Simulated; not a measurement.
# SnPdSc, PBE: a self-consistent calculation at fixed positions

Program: an electronic-structure code (development build), plane waves with its own PAW datasets. The cell is a known structure type with other elements put in, then strained and with its atoms displaced. It was generated, and needn't be a real material.

## Input

Lengths are in Å, energies in eV and positions fractional. Keys for the starting density, mixing and convergence are left out.

```yaml
crystal:
  lattice:
    - [-0.005483, 3.11925, 3.122324]
    - [3.119895, -0.002339, 3.119179]
    - [3.120209, 3.116418, -0.002652]
  atoms:
    - { symbol: Sn, position: [0.990794, 0.015234, 0.031324] }
    - { symbol: Pd, position: [0.808056, 0.728597, 0.670959] }
    - { symbol: Sc, position: [0.500213, 0.444688, 0.484822] }
kpoints:
  mp_grid: { grid: [5, 5, 5], shift: [0.0, 0.5, 0.5] }
magnetization:
  spin_polarized: false
scf:
  occupations: { method: fermi_dirac }
  lower_state_search: "off"
hamiltonian:
  pseudopotentials: { kind: paw }
  xc: pbe
basis:
  ecutwfc: 420
```

## Result

- Free energy: -15134.0259 eV per cell, -5044.6753 eV per atom (its zero depends on the PAW datasets)
- Energy extrapolated to zero smearing: -15133.9934 eV per cell
- Valence electrons: 43
- k-points at the start of the run: 63
- Spin: not polarised

Electrons near each atom are the smooth valence density's integral over a sphere (radii in Å: Sn 1.40, Pd 1.40, Sc 1.40). The spheres may overlap, only waves up to 11 Å⁻¹ are summed, and the values aren't ionic charges.

| Atom | Electrons |
|---|---|
| Sn 1 | 12.62 |
| Pd 2 | 17.73 |
| Sc 3 | 9.71 |

Long-wave Fourier components of the smooth valence density, as its integral over the cell times exp(-iG·r), in electrons:

| h k l | d, Å | Re | Im |
|---|---|---|---|
| 1 0 0 | 3.609 | 6.91 | 12.9 |
| 0 0 1 | 3.604 | -4.35 | 9.07 |
| 0 1 0 | 3.604 | 0.80 | 9.71 |
| 1 1 1 | 3.600 | 6.09 | -18.1 |
| 0 1 1 | 3.123 | 4.26 | -6.75 |
| 1 1 0 | 3.122 | 2.86 | 4.66 |
| 1 0 1 | 3.119 | 2.93 | -2.14 |
| 1 0 -1 | 2.210 | 15.8 | -5.38 |
| 1 -1 0 | 2.209 | 17.5 | -4.71 |
| 2 1 1 | 2.207 | 18.4 | 0.10 |
| 0 1 -1 | 2.206 | 18.2 | -1.26 |
| 1 2 1 | 2.206 | 16.6 | 4.66 |
| 1 1 2 | 2.205 | 15.4 | 5.75 |
| 1 -1 -1 | 1.885 | -4.49 | -0.34 |

This state isn't known to be the ground state.
